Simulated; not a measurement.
# Cu2Zr4Sb6, a composed functional: a self-consistent calculation at fixed positions

Program: an electronic-structure code (development build), plane waves with its own PAW datasets. The cell is a slab in vacuum. It was generated, and needn't be a real material.

## Input

Lengths are in Å, energies in eV and positions fractional. Keys for the starting density, mixing and convergence are left out.

```yaml
crystal:
  lattice:
    - [8.631352, 0.0, 0.0]
    - [-0.022974, -3.89386, 0.0]
    - [0.0, 0.0, 23.36503897]
  atoms:
    - { symbol: Cu, position: [0.029669, 0.967312, 0.37217926] }
    - { symbol: Cu, position: [0.007331, 0.987881, 0.55077109] }
    - { symbol: Zr, position: [0.723985, 0.5473, 0.36985595] }
    - { symbol: Zr, position: [0.762335, 0.508355, 0.53525115] }
    - { symbol: Zr, position: [0.29988, 0.052648, 0.4495241] }
    - { symbol: Zr, position: [0.276052, 0.981357, 0.6324249] }
    - { symbol: Sb, position: [0.040005, 0.468154, 0.44775153] }
    - { symbol: Sb, position: [0.015777, 0.527531, 0.62658121] }
    - { symbol: Sb, position: [0.410786, 0.529056, 0.36379139] }
    - { symbol: Sb, position: [0.36708, 0.452789, 0.5350763] }
    - { symbol: Sb, position: [0.608523, 0.922564, 0.46357657] }
    - { symbol: Sb, position: [0.629212, 0.098804, 0.63620861] }
kpoints:
  mp_grid: { grid: [2, 5, 1], shift: [0.5, 0.0, 0.0] }
magnetization:
  spin_polarized: false
scf:
  occupations: { method: methfessel_paxton, width: 0.0391 }
  lower_state_search: "off"
hamiltonian:
  pseudopotentials: { kind: paw }
  xc: { exchange: slater, correlation: vwn5 }
efield:
  axis: 3
  dipole_correction: true
basis:
  ecutwfc: 420
```

## Result

- Free energy: -67438.2625 eV per cell, -5619.8552 eV per atom (its zero depends on the PAW datasets)
- Energy extrapolated to zero smearing: -67438.2623 eV per cell
- Valence electrons: 176
- k-points at the start of the run: 5
- Spin: not polarised

Electrons near each atom are the smooth valence density's integral over a sphere (radii in Å: Cu 1.40, Zr 1.40, Sb 1.40). The spheres may overlap, only waves up to 11 Å⁻¹ are summed, and the values aren't ionic charges.

| Atom | Electrons |
|---|---|
| Cu 1 | 18.32 |
| Cu 2 | 18.50 |
| Zr 3 | 9.89 |
| Zr 4 | 9.95 |
| Zr 5 | 10.23 |
| Zr 6 | 9.88 |
| Sb 7 | 13.23 |
| Sb 8 | 13.21 |
| Sb 9 | 13.23 |
| Sb 10 | 13.23 |
| Sb 11 | 13.37 |
| Sb 12 | 12.99 |

Long-wave Fourier components of the smooth valence density, as its integral over the cell times exp(-iG·r), in electrons:

| h k l | d, Å | Re | Im |
|---|---|---|---|
| 0 0 1 | 23.365 | -143 | -2.96 |
| 0 0 2 | 11.682 | 64.9 | 4.01 |
| 1 0 0 | 8.631 | 16.1 | -7.39 |
| 1 0 1 | 8.096 | -15.4 | 7.84 |
| 1 0 -1 | 8.096 | -12.5 | 4.64 |
| 0 0 3 | 7.788 | 9.06 | -2.02 |
| 1 0 2 | 6.942 | 10.0 | -6.85 |
| 1 0 -2 | 6.942 | 5.30 | 0.30 |
| 0 0 4 | 5.841 | -40.7 | -2.62 |
| 1 0 3 | 5.782 | -0.73 | 5.97 |
| 1 0 -3 | 5.782 | 4.30 | -6.58 |
| 1 0 4 | 4.838 | -9.10 | -6.46 |
| 1 0 -4 | 4.838 | -13.5 | 12.7 |
| 0 0 5 | 4.673 | 25.9 | 7.78 |

This state isn't known to be the ground state.
